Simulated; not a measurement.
# F6AsK, r2SCAN: a self-consistent calculation at fixed positions

Program: an electronic-structure code (development build), plane waves with its own PAW datasets. The cell matches entry 2310854 of the Crystallography Open Database, at 0.989 times its volume per atom.

## Input

Lengths are in Å, energies in eV and positions fractional. Keys for the starting density, mixing and convergence are left out.

```yaml
crystal:
  lattice:
    - [3.66231637, 2.11443975, 2.40269274]
    - [-3.66231637, 2.11443975, 2.40269274]
    - [0.0, -4.2288795, 2.40269274]
  atoms:
    - { symbol: F, position: [0.269, 0.269, 0.918] }
    - { symbol: F, position: [0.918, 0.269, 0.269] }
    - { symbol: F, position: [0.269, 0.918, 0.269] }
    - { symbol: F, position: [0.731, 0.731, 0.082] }
    - { symbol: F, position: [0.082, 0.731, 0.731] }
    - { symbol: F, position: [0.731, 0.082, 0.731] }
    - { symbol: As, position: [0.0, 0.0, 0.0] }
    - { symbol: K, position: [0.5, 0.5, 0.5] }
kpoints:
  mp_grid: { grid: [4, 4, 4], shift: [0.0, 0.0, 0.0] }
magnetization:
  spin_polarized: false
scf:
  occupations: { method: gaussian, width: 0.0152 }
  lower_state_search: "off"
hamiltonian:
  pseudopotentials: { kind: paw }
  xc: r2scan
basis:
  ecutwfc: 500
```

## Result

- Free energy: -11268.4741 eV per cell, -1408.5593 eV per atom (its zero depends on the PAW datasets)
- Energy extrapolated to zero smearing: -11268.4741 eV per cell
- Valence electrons: 66
- k-points at the start of the run: 13
- Spin: not polarised

Electrons near each atom are the smooth valence density's integral over a sphere (radii in Å: F 0.96, As 1.40, K 1.40). The spheres may overlap, only waves up to 11 Å⁻¹ are summed, and the values aren't ionic charges.

| Atom | Electrons |
|---|---|
| F 1 | 6.71 |
| F 2 | 6.71 |
| F 3 | 6.71 |
| F 4 | 6.71 |
| F 5 | 6.71 |
| F 6 | 6.71 |
| As 7 | 15.55 |
| K 8 | 7.83 |

Long-wave Fourier components of the smooth valence density, as the integral over the cell of the density times exp(-iG·r), in electrons:

| h k l | d, Å | Re | Im |
|---|---|---|---|
| 0 0 1 | 4.762 | 13.3 | 0.00 |
| 1 0 0 | 4.762 | 13.3 | 0.00 |
| 0 1 0 | 4.762 | 13.3 | 0.00 |
| 0 1 -1 | 3.662 | 14.4 | 0.00 |
| 1 0 -1 | 3.662 | 14.4 | 0.00 |
| 1 -1 0 | 3.662 | 14.4 | 0.00 |
| 1 0 1 | 3.134 | 12.9 | 0.00 |
| 0 1 1 | 3.134 | 12.9 | 0.00 |
| 1 1 0 | 3.134 | 12.9 | 0.00 |
| 1 1 -1 | 2.903 | 15.3 | 0.00 |
| 1 -1 1 | 2.903 | 15.3 | 0.00 |
| 1 -1 -1 | 2.903 | 15.3 | 0.00 |
| 1 1 1 | 2.403 | -22.9 | 0.00 |
| 0 0 2 | 2.381 | -1.26 | 0.00 |

This state isn't known to be the ground state.
